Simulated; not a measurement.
# Cd3Te3, PBEsol: a self-consistent calculation at fixed positions

Program: an electronic-structure code (development build), plane waves with its own PAW datasets. The cell is a slab in vacuum. It was generated, and needn't be a real material.

## Input

Lengths are in Å, energies in eV and positions fractional. Keys for the starting density, mixing and convergence are left out.

```yaml
crystal:
  lattice:
    - [4.410358, 0.0, 0.0]
    - [-2.1722, 3.825375, 0.0]
    - [0.0, 0.0, 25.04811644]
  atoms:
    - { symbol: Cd, position: [0.834242, 0.24251, 0.38064736] }
    - { symbol: Cd, position: [0.414947, 0.528937, 0.52137877] }
    - { symbol: Cd, position: [0.071591, 0.831949, 0.66065313] }
    - { symbol: Te, position: [0.106259, 0.881384, 0.33934687] }
    - { symbol: Te, position: [0.770941, 0.160497, 0.47953459] }
    - { symbol: Te, position: [0.516319, 0.523941, 0.63234637] }
kpoints:
  mp_grid: { grid: [5, 5, 1], shift: [0.5, 0.5, 0.0] }
magnetization:
  spin_polarized: false
scf:
  occupations: { method: fermi_dirac, width: 0.0324 }
  lower_state_search: "off"
hamiltonian:
  pseudopotentials: { kind: paw }
  xc: pbesol
efield:
  axis: 3
  dipole_correction: true
  amplitude: 0.068
basis:
  ecutwfc: 420
```

## Result

- Free energy: -45255.5755 eV per cell, -7542.5959 eV per atom (its zero depends on the PAW datasets)
- Energy extrapolated to zero smearing: -45255.5724 eV per cell
- Valence electrons: 108
- k-points at the start of the run: 13
- Spin: not polarised

Electrons near each atom are the smooth valence density's integral over a sphere (radii in Å: Cd 1.40, Te 1.40). The spheres may overlap, only waves up to 11 Å⁻¹ are summed, and the values aren't ionic charges.

| Atom | Electrons |
|---|---|
| Cd 1 | 18.97 |
| Cd 2 | 18.83 |
| Cd 3 | 19.02 |
| Te 4 | 14.15 |
| Te 5 | 14.29 |
| Te 6 | 14.42 |

Long-wave Fourier components of the smooth valence density, as its integral over the cell times exp(-iG·r), in electrons:

| h k l | d, Å | Re | Im |
|---|---|---|---|
| 0 0 1 | 25.048 | -79.6 | 2.13 |
| 0 0 2 | 12.524 | 18.5 | -0.79 |
| 0 0 3 | 8.349 | 25.9 | -3.44 |
| 0 0 4 | 6.262 | -23.8 | 5.91 |
| 0 0 5 | 5.010 | -12.7 | -2.28 |
| 0 0 6 | 4.175 | 46.6 | -6.67 |
| 1 0 0 | 3.835 | 7.48 | 4.16 |
| 0 1 0 | 3.825 | -3.69 | 0.58 |
| 1 -1 0 | 3.807 | 4.07 | -0.23 |
| 1 0 1 | 3.791 | 11.8 | -17.8 |
| 1 0 -1 | 3.791 | -8.91 | 4.78 |
| 0 1 1 | 3.781 | -10.5 | -6.50 |
| 0 1 -1 | 3.781 | 25.5 | 17.7 |
| 1 -1 1 | 3.764 | 5.84 | 9.48 |

This state isn't known to be the ground state.
